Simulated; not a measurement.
# CsDyS2, r2SCANh: a self-consistent calculation at fixed positions

Program: an electronic-structure code (development build), plane waves with its own PAW datasets. The cell is a known structure type with other elements put in, at an estimated volume. It was generated, and needn't be a real material.

## Input

Lengths are in Å, energies in eV and positions fractional. Keys for the starting density, mixing and convergence are left out.

```yaml
crystal:
  lattice:
    - [4.242857, 0.0, 0.0]
    - [-2.121429, 3.674425, 0.0]
    - [-2.121429, 1.224808, 7.440616]
  atoms:
    - { symbol: Cs, position: [0.0, 0.0, 0.0] }
    - { symbol: Dy, position: [0.5, 0.5, 0.5], spin: 5.0 }
    - { symbol: S, position: [0.23595, 0.76405, 0.70785] }
    - { symbol: S, position: [0.76405, 0.23595, 0.29215] }
kpoints:
  mp_grid: { grid: [5, 5, 3], shift: [0, 0, 0] }
magnetization:
  spin_polarized: true
scf:
  occupations: { method: fermi_dirac, width: 0.0737 }
hamiltonian:
  pseudopotentials: { kind: paw }
  xc: r2scanh
basis:
  ecutwfc: 500
```

## Result

- Free energy: -18122.3105 eV per cell, -4530.5776 eV per atom (its zero depends on the PAW datasets)
- Energy extrapolated to zero smearing: -18122.3105 eV per cell
- Valence electrons: 41
- k-points at the start of the run: 24
- Spin: collinear
- Total spin moment of the cell: about 5.0 μB

Electrons near each atom are the smooth valence density's integral over a sphere (radii in Å: Cs 1.40, Dy 1.40, S 1.32). The spheres may overlap, only waves up to 11 Å⁻¹ are summed, and the values aren't ionic charges. The spin moments are the program's own, from other spheres that don't overlap.

| Atom | Electrons | Spin moment, μB |
|---|---|---|
| Cs 1 | 6.74 | 0.00 |
| Dy 2 | 17.49 | 4.99 |
| S 3 | 5.37 | -0.01 |
| S 4 | 5.37 | -0.01 |

Long-wave Fourier components of the smooth valence density, as the integral over the cell of the density times exp(-iG·r), in electrons:

| h k l | d, Å | Re | Im |
|---|---|---|---|
| 0 0 1 | 7.441 | -13.5 | 0.00 |
| 0 0 2 | 3.720 | 12.2 | 0.00 |
| 0 1 0 | 3.626 | -9.16 | 0.00 |
| 1 0 0 | 3.626 | -9.16 | 0.00 |
| 1 -1 -1 | 3.626 | -9.16 | 0.00 |
| 0 1 1 | 3.490 | 10.9 | 0.00 |
| 1 -1 0 | 3.490 | 10.9 | 0.00 |
| 1 0 -1 | 3.490 | 10.9 | 0.00 |
| 0 1 -1 | 3.069 | 21.1 | 0.00 |
| 1 -1 -2 | 3.069 | 21.1 | 0.00 |
| 1 0 1 | 3.069 | 21.1 | 0.00 |
| 0 1 2 | 2.837 | -7.26 | 0.00 |
| 1 0 -2 | 2.837 | -7.24 | 0.00 |
| 1 -1 1 | 2.837 | -7.24 | 0.00 |

This state isn't known to be the ground state. A hybrid can settle in a wrong state on a partly filled d or f shell, so these values are doubtful.
